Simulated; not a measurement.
# Se8La4Cu4, PBE: a self-consistent calculation at fixed positions

Program: an electronic-structure code (development build), plane waves with its own PAW datasets. The cell is strained, with displaced atoms. It was generated, and needn't be a real material.

## Input

Lengths are in Å, energies in eV and positions fractional. Keys for the starting density, mixing and convergence are left out.

```yaml
crystal:
  lattice:
    - [6.754307, 0.028039, 0.156787]
    - [0.031197, 7.702218, -0.027915]
    - [-0.776886, -0.030204, 7.191265]
  atoms:
    - { symbol: Se, position: [0.57953, 0.278557, 0.013537] }
    - { symbol: Se, position: [0.404549, 0.790447, 0.50718] }
    - { symbol: Se, position: [0.397231, 0.711063, 0.009014] }
    - { symbol: Se, position: [0.584645, 0.229861, 0.491646] }
    - { symbol: La, position: [0.301863, 0.056346, 0.195423] }
    - { symbol: La, position: [0.690813, 0.558586, 0.313109] }
    - { symbol: La, position: [0.717969, 0.946844, 0.802078] }
    - { symbol: La, position: [0.278934, 0.440464, 0.706044] }
    - { symbol: Se, position: [0.078772, 0.389868, 0.276168] }
    - { symbol: Se, position: [0.914945, 0.896354, 0.215391] }
    - { symbol: Se, position: [0.885682, 0.608932, 0.70527] }
    - { symbol: Se, position: [0.082808, 0.101359, 0.791664] }
    - { symbol: Cu, position: [0.045176, 0.656028, 0.052884] }
    - { symbol: Cu, position: [0.929919, 0.149457, 0.446143] }
    - { symbol: Cu, position: [0.935383, 0.348448, 0.954906] }
    - { symbol: Cu, position: [0.099027, 0.821745, 0.551153] }
kpoints:
  mp_grid: { grid: [3, 3, 3], shift: [0.0, 0.0, 0.0] }
magnetization:
  spin_polarized: false
scf:
  occupations: { method: fermi_dirac }
  lower_state_search: "off"
hamiltonian:
  pseudopotentials: { kind: paw }
  xc: pbe
basis:
  ecutwfc: 420
```

## Result

- Free energy: -95273.8721 eV per cell, -5954.6170 eV per atom (its zero depends on the PAW datasets)
- Energy extrapolated to zero smearing: -95273.8693 eV per cell
- Valence electrons: 248
- k-points at the start of the run: 14
- Spin: not polarised

Electrons near each atom are the smooth valence density's integral over a sphere (radii in Å: Se 1.40, La 1.40, Cu 1.40). The spheres may overlap, only waves up to 11 Å⁻¹ are summed, and the values aren't ionic charges.

| Atom | Electrons |
|---|---|
| Se 1 | 15.12 |
| Se 2 | 15.32 |
| Se 3 | 15.10 |
| Se 4 | 15.12 |
| La 5 | 8.21 |
| La 6 | 8.21 |
| La 7 | 8.20 |
| La 8 | 8.16 |
| Se 9 | 15.17 |
| Se 10 | 15.16 |
| Se 11 | 15.14 |
| Se 12 | 15.17 |
| Cu 13 | 18.55 |
| Cu 14 | 18.46 |
| Cu 15 | 18.53 |
| Cu 16 | 18.69 |

Long-wave Fourier components of the smooth valence density, as the integral over the cell of the density times exp(-iG·r), in electrons:

| h k l | d, Å | Re | Im |
|---|---|---|---|
| 0 1 0 | 7.702 | -1.66 | 1.27 |
| 0 0 1 | 7.207 | 0.72 | -3.52 |
| 1 0 0 | 6.732 | 54.8 | -0.71 |
| 0 1 -1 | 5.282 | -23.9 | -2.92 |
| 0 1 1 | 5.243 | -30.5 | -3.22 |
| 1 0 -1 | 5.141 | 2.83 | 1.15 |
| 1 1 0 | 5.088 | 24.7 | -1.22 |
| 1 -1 0 | 5.050 | -26.3 | -4.50 |
| 1 0 1 | 4.725 | 4.97 | 1.19 |
| 1 1 -1 | 4.298 | -26.2 | 3.57 |
| 1 -1 -1 | 4.254 | -15.0 | 0.33 |
| 1 1 1 | 4.028 | -13.7 | 1.43 |
| 1 -1 1 | 4.027 | -7.39 | 2.95 |
| 0 2 0 | 3.851 | -43.2 | -0.94 |

This state isn't known to be the ground state.
